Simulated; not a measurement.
# Ca2Sn2O6, PBE: a self-consistent calculation at fixed positions

Program: an electronic-structure code (development build), plane waves with its own PAW datasets. The cell is strained, with displaced atoms. It was generated, and needn't be a real material.

## Input

Lengths are in Å, energies in eV and positions fractional. Keys for the starting density, mixing and convergence are left out.

```yaml
crystal:
  lattice:
    - [2.604662, -1.82999, -4.671273]
    - [0.008803, 3.043555, -4.626209]
    - [3.518704, 1.786584, 4.630124]
  atoms:
    - { symbol: Ca, position: [0.368465, 0.40438, 0.111979], spin: 0.1 }
    - { symbol: Ca, position: [0.627983, 0.647692, 0.907061], spin: 0.1 }
    - { symbol: Sn, position: [0.139344, 0.150803, 0.446609], spin: 0.1 }
    - { symbol: Sn, position: [0.862862, 0.850434, 0.546115], spin: 0.1 }
    - { symbol: O, position: [0.538874, 0.968282, 0.697213], spin: 0.1 }
    - { symbol: O, position: [0.208491, 0.620642, 0.735112], spin: 0.1 }
    - { symbol: O, position: [0.940157, 0.215815, 0.694845], spin: 0.1 }
    - { symbol: O, position: [0.446847, 0.048156, 0.291145], spin: 0.1 }
    - { symbol: O, position: [0.7692, 0.427141, 0.277486], spin: 0.1 }
    - { symbol: O, position: [0.071647, 0.828374, 0.300118], spin: 0.1 }
kpoints:
  mp_grid: { grid: [4, 4, 4], shift: [0.0, 0.5, 0.0] }
magnetization:
  spin_polarized: true
scf:
  occupations: { method: fermi_dirac, width: 0.0581 }
hamiltonian:
  pseudopotentials: { kind: paw }
  xc: pbe
basis:
  ecutwfc: 420
total_charge: -1.0
```

## Result

- Free energy: -19080.1123 eV per cell, -1908.0112 eV per atom (its zero depends on the PAW datasets)
- Energy extrapolated to zero smearing: -19080.1038 eV per cell
- Valence electrons: 85
- k-points at the start of the run: 32
- Spin: collinear, with every site's spin moment under 0.01 μB

Electrons near each atom are the smooth valence density's integral over a sphere (radii in Å: Ca 1.40, Sn 1.40, O 0.95). The spheres may overlap, only waves up to 11 Å⁻¹ are summed, and the values aren't ionic charges.

| Atom | Electrons |
|---|---|
| Ca 1 | 8.77 |
| Ca 2 | 8.66 |
| Sn 3 | 13.38 |
| Sn 4 | 12.92 |
| O 5 | 5.73 |
| O 6 | 5.78 |
| O 7 | 5.79 |
| O 8 | 5.72 |
| O 9 | 5.76 |
| O 10 | 5.94 |

Long-wave Fourier components of the smooth valence density, as its integral over the cell times exp(-iG·r), in electrons:

| h k l | d, Å | Re | Im |
|---|---|---|---|
| 0 0 1 | 5.138 | -17.0 | -1.35 |
| 1 0 0 | 4.652 | 5.08 | -0.92 |
| 1 1 -1 | 4.643 | 5.35 | 1.80 |
| 0 1 0 | 4.514 | 7.26 | 1.94 |
| 1 1 0 | 4.109 | -4.00 | -1.47 |
| 0 1 -1 | 4.083 | -12.2 | 1.27 |
| 1 0 -1 | 4.071 | -12.9 | -1.07 |
| 1 0 1 | 3.046 | -22.6 | 0.69 |
| 1 1 -2 | 3.025 | -22.7 | 0.69 |
| 0 1 1 | 2.963 | -25.5 | 2.20 |
| 2 1 -1 | 2.826 | 12.0 | -0.28 |
| 1 2 -1 | 2.768 | 16.6 | -0.67 |
| 1 -1 0 | 2.760 | 11.5 | -0.34 |
| 0 1 -2 | 2.611 | 4.73 | -0.11 |

This state isn't known to be the ground state.
